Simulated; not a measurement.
# RbAuY, a composed functional: a self-consistent calculation at fixed positions

Program: an electronic-structure code (development build), plane waves with its own PAW datasets. The cell is a known structure type with other elements put in, then strained and with its atoms displaced. It was generated, and needn't be a real material.

## Input

Lengths are in Å, energies in eV and positions fractional. Keys for the starting density, mixing and convergence are left out.

```yaml
crystal:
  lattice:
    - [-0.018368, 3.584357, 3.542896]
    - [3.56695, -0.021394, 3.545921]
    - [3.529128, 3.549559, 0.016429]
  atoms:
    - { symbol: Rb, position: [0.995155, 0.993049, 0.044613] }
    - { symbol: Au, position: [0.28404, 0.255529, 0.236098] }
    - { symbol: "Y", position: [0.463352, 0.503771, 0.542478] }
kpoints:
  mp_grid: { grid: [4, 4, 5], shift: [0.5, 0.5, 0.5] }
magnetization:
  spin_polarized: false
scf:
  occupations: { method: fermi_dirac }
  lower_state_search: "off"
hamiltonian:
  pseudopotentials: { kind: paw }
  xc: { exchange: { pbe: 0.81, b88: 0.19 }, correlation: lyp }
basis:
  ecutwfc: 420
```

## Result

- Free energy: -20261.5698 eV per cell, -6753.8566 eV per atom (its zero depends on the PAW datasets)
- Energy extrapolated to zero smearing: -20261.5243 eV per cell
- Valence electrons: 39
- k-points at the start of the run: 40
- Spin: not polarised

Electrons near each atom are the smooth valence density's integral over a sphere (radii in Å: Rb 1.40, Au 1.40, Y 1.40). The spheres may overlap, only waves up to 11 Å⁻¹ are summed, and the values aren't ionic charges.

| Atom | Electrons |
|---|---|
| Rb 1 | 7.62 |
| Au 2 | 17.96 |
| Y 3 | 8.84 |

Long-wave Fourier components of the smooth valence density, as its integral over the cell times exp(-iG·r), in electrons:

| h k l | d, Å | Re | Im |
|---|---|---|---|
| 0 1 0 | 4.131 | -1.78 | -14.2 |
| 1 0 0 | 4.126 | -4.22 | -15.7 |
| 1 1 1 | 4.098 | 0.98 | 13.6 |
| 0 0 1 | 4.073 | 0.07 | -14.2 |
| 1 0 1 | 3.577 | -2.26 | 0.22 |
| 0 1 1 | 3.557 | -2.58 | -3.66 |
| 1 1 0 | 3.536 | -1.94 | 4.93 |
| 1 -1 0 | 2.542 | 17.1 | -0.71 |
| 2 1 1 | 2.520 | 16.4 | -3.41 |
| 1 2 1 | 2.515 | 16.8 | -2.76 |
| 0 1 -1 | 2.510 | 16.7 | 0.82 |
| 1 1 2 | 2.503 | 16.3 | -3.51 |
| 1 0 -1 | 2.501 | 15.9 | 0.08 |
| 2 0 1 | 2.164 | 1.61 | 6.26 |

This state isn't known to be the ground state.
